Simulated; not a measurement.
# SmGe2Rh2, PBE +U: a self-consistent calculation at fixed positions

Program: an electronic-structure code (development build), plane waves with its own PAW datasets. The cell is a known structure type with other elements put in, at an estimated volume. It was generated, and needn't be a real material.

## Input

Lengths are in Å, energies in eV and positions fractional. Keys for the starting density, mixing and convergence are left out.

```yaml
crystal:
  lattice:
    - [0.0, 4.27206576, 0.0]
    - [4.27206576, 0.0, 0.0]
    - [2.13603288, 2.13603288, -5.01914237]
  atoms:
    - { symbol: Sm, position: [0.0, 0.0, 0.0], spin: 5.0 }
    - { symbol: Ge, position: [0.375, 0.375, 0.25] }
    - { symbol: Ge, position: [0.625, 0.625, 0.75] }
    - { symbol: Rh, position: [0.75, 0.25, 0.5], spin: 1.0 }
    - { symbol: Rh, position: [0.25, 0.75, 0.5], spin: 1.0 }
kpoints:
  mp_grid: { grid: [5, 5, 4], shift: [0.0, 0.0, 0.0] }
magnetization:
  spin_polarized: true
scf:
  occupations: { method: fermi_dirac, width: 0.034 }
hamiltonian:
  pseudopotentials: { kind: paw }
  xc: pbe
  hubbard:
    projectors: all-electron-ortho-atomic
    sites: [{ species: Sm, l: f, u_eff: 4.51 }]
basis:
  ecutwfc: 420
```

## Result

- Free energy: -29643.6609 eV per cell, -5928.7322 eV per atom (its zero depends on the PAW datasets)
- Energy extrapolated to zero smearing: -29643.6580 eV per cell
- Valence electrons: 78
- k-points at the start of the run: 51 (the crystal's symmetry wasn't imposed)
- Spin: collinear
- Total spin moment of the cell: about 6.0 μB

Electrons near each atom are the smooth valence density's integral over a sphere (radii in Å: Sm 1.40, Ge 1.40, Rh 1.40). The spheres may overlap, only waves up to 11 Å⁻¹ are summed, and the values aren't ionic charges. The spin moments are the program's own, from other spheres that don't overlap.

| Atom | Electrons | Spin moment, μB |
|---|---|---|
| Sm 1 | 13.81 | 5.81 |
| Ge 2 | 13.36 | -0.01 |
| Ge 3 | 13.36 | -0.01 |
| Rh 4 | 16.43 | -0.01 |
| Rh 5 | 16.43 | -0.01 |

Eigenvalues of the Hubbard occupation matrices (spin up; spin down):

- Sm 1 4f: 0.00 0.90 0.97 0.98 0.98 0.99 0.99; 0.00 0.00 0.00 0.00 0.00 0.00 0.00

Long-wave Fourier components of the smooth valence density, as its integral over the cell times exp(-iG·r), in electrons:

| h k l | d, Å | Re | Im |
|---|---|---|---|
| 0 0 1 | 5.019 | -16.1 | 0.00 |
| 0 1 0 | 3.931 | -4.68 | 0.00 |
| 0 1 1 | 3.931 | -4.68 | 0.00 |
| 1 0 0 | 3.931 | -4.68 | 0.00 |
| 1 0 1 | 3.931 | -4.68 | 0.00 |
| 1 1 1 | 3.021 | 6.69 | 0.00 |
| 1 -1 0 | 3.021 | 6.68 | 0.00 |
| 0 1 2 | 2.634 | 20.3 | 0.00 |
| 0 1 -1 | 2.634 | 20.3 | 0.00 |
| 1 0 2 | 2.634 | 20.3 | 0.00 |
| 1 0 -1 | 2.634 | 20.3 | 0.00 |
| 1 1 0 | 2.588 | 26.2 | 0.00 |
| 1 1 2 | 2.588 | 26.1 | 0.00 |
| 1 -1 1 | 2.588 | 26.2 | 0.00 |

This state isn't known to be the ground state. An open f shell has many self-consistent states, and a run often ends in a higher one.
